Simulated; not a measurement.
# Cu3NbS4, r2SCAN: a self-consistent calculation at fixed positions

Program: an electronic-structure code (development build), plane waves with its own PAW datasets. The cell is a slab in vacuum. It was generated, and needn't be a real material.

## Input

Lengths are in Å, energies in eV and positions fractional. Keys for the starting density, mixing and convergence are left out.

```yaml
crystal:
  lattice:
    - [5.586934, 0.0, 0.0]
    - [-0.056321, -5.558847, 0.0]
    - [0.0, 0.0, 12.801133]
  atoms:
    - { symbol: Cu, position: [0.49837, 0.98004, 0.387144] }
    - { symbol: Cu, position: [0.998175, 0.023092, 0.162437] }
    - { symbol: Cu, position: [0.039769, 0.473429, 0.37016] }
    - { symbol: Nb, position: [0.005548, 0.003946, 0.38565] }
    - { symbol: S, position: [0.242383, 0.231348, 0.060102] }
    - { symbol: S, position: [0.228521, 0.729485, 0.259333] }
    - { symbol: S, position: [0.75355, 0.271707, 0.267837] }
    - { symbol: S, position: [0.769647, 0.759367, 0.040154] }
kpoints:
  mp_grid: { grid: [3, 3, 1], shift: [0.0, 0.5, 0.0] }
magnetization:
  spin_polarized: false
scf:
  occupations: { method: cold, width: 0.0669 }
  lower_state_search: "off"
hamiltonian:
  pseudopotentials: { kind: paw }
  xc: r2scan
basis:
  ecutwfc: 500
```

## Result

- Free energy: -28072.4712 eV per cell, -3509.0589 eV per atom (its zero depends on the PAW datasets)
- Energy extrapolated to zero smearing: -28072.4736 eV per cell
- Valence electrons: 94
- k-points at the start of the run: 5
- Spin: not polarised

Electrons near each atom are the smooth valence density's integral over a sphere (radii in Å: Cu 1.40, Nb 1.40, S 1.32). The spheres may overlap, only waves up to 11 Å⁻¹ are summed, and the values aren't ionic charges.

| Atom | Electrons |
|---|---|
| Cu 1 | 18.16 |
| Cu 2 | 18.54 |
| Cu 3 | 18.48 |
| Nb 4 | 11.05 |
| S 5 | 4.94 |
| S 6 | 5.23 |
| S 7 | 5.20 |
| S 8 | 4.84 |

Long-wave Fourier components of the smooth valence density, as its integral over the cell times exp(-iG·r), in electrons:

| h k l | d, Å | Re | Im |
|---|---|---|---|
| 0 0 1 | 12.801 | -16.4 | -64.7 |
| 0 0 2 | 6.401 | -6.84 | 26.3 |
| 1 0 0 | 5.587 | 28.5 | -4.62 |
| 0 1 0 | 5.559 | 27.1 | -3.49 |
| 1 0 1 | 5.120 | 0.12 | -19.7 |
| 1 0 -1 | 5.120 | 7.70 | 26.3 |
| 0 1 1 | 5.099 | -2.52 | -19.1 |
| 0 1 -1 | 5.099 | 4.41 | 18.5 |
| 0 0 3 | 4.267 | 16.7 | -32.0 |
| 1 0 2 | 4.209 | -6.43 | -5.52 |
| 1 0 -2 | 4.209 | -13.4 | 6.91 |
| 0 1 2 | 4.197 | -2.77 | -4.08 |
| 0 1 -2 | 4.197 | 0.25 | 8.06 |
| 1 -1 0 | 3.961 | -6.25 | 9.87 |

This state isn't known to be the ground state.
